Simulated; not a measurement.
# IrMn3O, a composed functional: a self-consistent calculation at fixed positions

Program: an electronic-structure code (development build), plane waves with its own PAW datasets. The cell is a known structure type with other elements put in, at an estimated volume. It was generated, and needn't be a real material.

## Input

Lengths are in Å, energies in eV and positions fractional. Keys for the starting density, mixing and convergence are left out.

```yaml
crystal:
  lattice:
    - [3.868607, 0.0, 0.0]
    - [0.0, 3.868607, 0.0]
    - [0.0, 0.0, 3.868607]
  atoms:
    - { symbol: Ir, position: [0.0, 0.0, 0.0], spin: 1.0 }
    - { symbol: Mn, position: [0.0, 0.5, 0.5], spin: 4.5 }
    - { symbol: Mn, position: [0.5, 0.0, 0.5], spin: 4.5 }
    - { symbol: Mn, position: [0.5, 0.5, 0.0], spin: 4.5 }
    - { symbol: O, position: [0.5, 0.5, 0.5] }
kpoints:
  mp_grid: { grid: [3, 3, 3], shift: [0, 0, 0] }
magnetization:
  spin_polarized: true
scf:
  occupations: { method: fermi_dirac, width: 0.083 }
hamiltonian:
  pseudopotentials: { kind: paw }
  xc:
    exchange: pbe
    correlation: pbe
    exx: { coeff: 0.382, omega: 0.101 }
basis:
  ecutwfc: 420
```

## Result

The hybrid ran on the mesh above. Its free energy and density were then corrected to a 5×5×5 mesh, by adding the change that a PBE run showed between the two meshes.

- Free energy: -24199.0920 eV per cell, -4839.8184 eV per atom (its zero depends on the PAW datasets)
- Valence electrons: 68
- Spin: collinear
- Total spin moment of the cell: about 4.1 μB

Electrons near each atom are the smooth valence density's integral over a sphere (radii in Å: Ir 1.40, Mn 1.40, O 0.95). The spheres may overlap, only waves up to 11 Å⁻¹ are summed, and the values aren't ionic charges. The spin moments are the program's own, from other spheres that don't overlap.

| Atom | Electrons | Spin moment, μB |
|---|---|---|
| Ir 1 | 16.26 | 0.20 |
| Mn 2 | 14.92 | -3.73 |
| Mn 3 | 14.93 | 3.63 |
| Mn 4 | 14.93 | 3.63 |
| O 5 | 6.04 | -0.01 |

Long-wave Fourier components of the smooth valence density, as its integral over the cell times exp(-iG·r), in electrons:

| h k l | d, Å | Re | Im |
|---|---|---|---|
| 0 0 1 | 3.869 | -4.32 | 0.00 |
| 0 1 0 | 3.869 | -4.32 | 0.00 |
| 1 0 0 | 3.869 | -4.35 | 0.00 |
| 0 1 1 | 2.736 | 3.41 | 0.00 |
| 0 1 -1 | 2.736 | 3.41 | 0.00 |
| 1 0 1 | 2.736 | 3.42 | 0.00 |
| 1 0 -1 | 2.736 | 3.42 | 0.00 |
| 1 1 0 | 2.736 | 3.42 | 0.00 |
| 1 -1 0 | 2.736 | 3.42 | 0.00 |
| 1 1 1 | 2.233 | 28.4 | 0.00 |
| 1 1 -1 | 2.233 | 28.4 | 0.00 |
| 1 -1 1 | 2.233 | 28.4 | 0.00 |
| 1 -1 -1 | 2.233 | 28.4 | 0.00 |
| 0 0 2 | 1.934 | 30.3 | 0.00 |

This state isn't known to be the ground state.
